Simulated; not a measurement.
# Ga2Fe2F6, a composed functional: a self-consistent calculation at fixed positions

Program: an electronic-structure code (development build), plane waves with its own PAW datasets. The cell is a known structure type with other elements put in, at an estimated volume. It was generated, and needn't be a real material.

## Input

Lengths are in Å, energies in eV and positions fractional. Keys for the starting density, mixing and convergence are left out.

```yaml
crystal:
  lattice:
    - [3.06130777, 0.0, 0.0]
    - [1.53065339, -4.98001263, 0.0]
    - [0.0, 0.0, -7.27706203]
  atoms:
    - { symbol: Ga, position: [0.7457, 0.5086, 0.75] }
    - { symbol: Ga, position: [0.2543, 0.4914, 0.25] }
    - { symbol: Fe, position: [0.0, 0.0, 0.0] }
    - { symbol: Fe, position: [0.0, 0.0, 0.5] }
    - { symbol: F, position: [0.0842, 0.8316, 0.75] }
    - { symbol: F, position: [0.9158, 0.1684, 0.25] }
    - { symbol: F, position: [0.6278, 0.7444, 0.0563] }
    - { symbol: F, position: [0.3722, 0.2556, 0.5563] }
    - { symbol: F, position: [0.3722, 0.2556, 0.9437] }
    - { symbol: F, position: [0.6278, 0.7444, 0.4437] }
kpoints:
  mp_grid: { grid: [6, 4, 3], shift: [0.5, 0.5, 0.5] }
magnetization:
  spin_polarized: false
scf:
  occupations: { method: fermi_dirac, width: 0.038 }
  lower_state_search: "off"
hamiltonian:
  pseudopotentials: { kind: paw }
  xc: { exchange: pbe, correlation: lda }
basis:
  ecutwfc: 420
```

## Result

- Free energy: -21555.1623 eV per cell, -2155.5162 eV per atom (its zero depends on the PAW datasets)
- Energy extrapolated to zero smearing: -21555.1623 eV per cell
- Valence electrons: 100
- k-points at the start of the run: 24
- Spin: not polarised

Electrons near each atom are the smooth valence density's integral over a sphere (radii in Å: Ga 1.40, Fe 1.40, F 0.96). The spheres may overlap, only waves up to 11 Å⁻¹ are summed, and the values aren't ionic charges.

| Atom | Electrons |
|---|---|
| Ga 1 | 11.76 |
| Ga 2 | 11.76 |
| Fe 3 | 15.86 |
| Fe 4 | 15.86 |
| F 5 | 6.77 |
| F 6 | 6.77 |
| F 7 | 6.73 |
| F 8 | 6.73 |
| F 9 | 6.73 |
| F 10 | 6.73 |

Long-wave Fourier components of the smooth valence density, as its integral over the cell times exp(-iG·r), in electrons:

| h k l | d, Å | Re | Im |
|---|---|---|---|
| 0 1 0 | 4.980 | 11.0 | 0.00 |
| 0 1 1 | 4.110 | -3.18 | 0.00 |
| 0 1 -1 | 4.110 | 3.18 | 0.00 |
| 0 0 2 | 3.639 | 11.2 | 0.00 |
| 0 1 2 | 2.938 | 34.6 | 0.00 |
| 0 1 -2 | 2.938 | 34.6 | 0.00 |
| 1 0 0 | 2.926 | 16.4 | 0.00 |
| 1 1 0 | 2.926 | 16.4 | 0.00 |
| 1 0 1 | 2.715 | -6.87 | 0.00 |
| 1 0 -1 | 2.715 | 6.87 | 0.00 |
| 1 1 1 | 2.715 | 6.87 | 0.00 |
| 1 1 -1 | 2.715 | -6.87 | 0.00 |
| 0 2 0 | 2.490 | 12.1 | 0.00 |
| 0 2 1 | 2.356 | -6.78 | 0.00 |

This state isn't known to be the ground state.
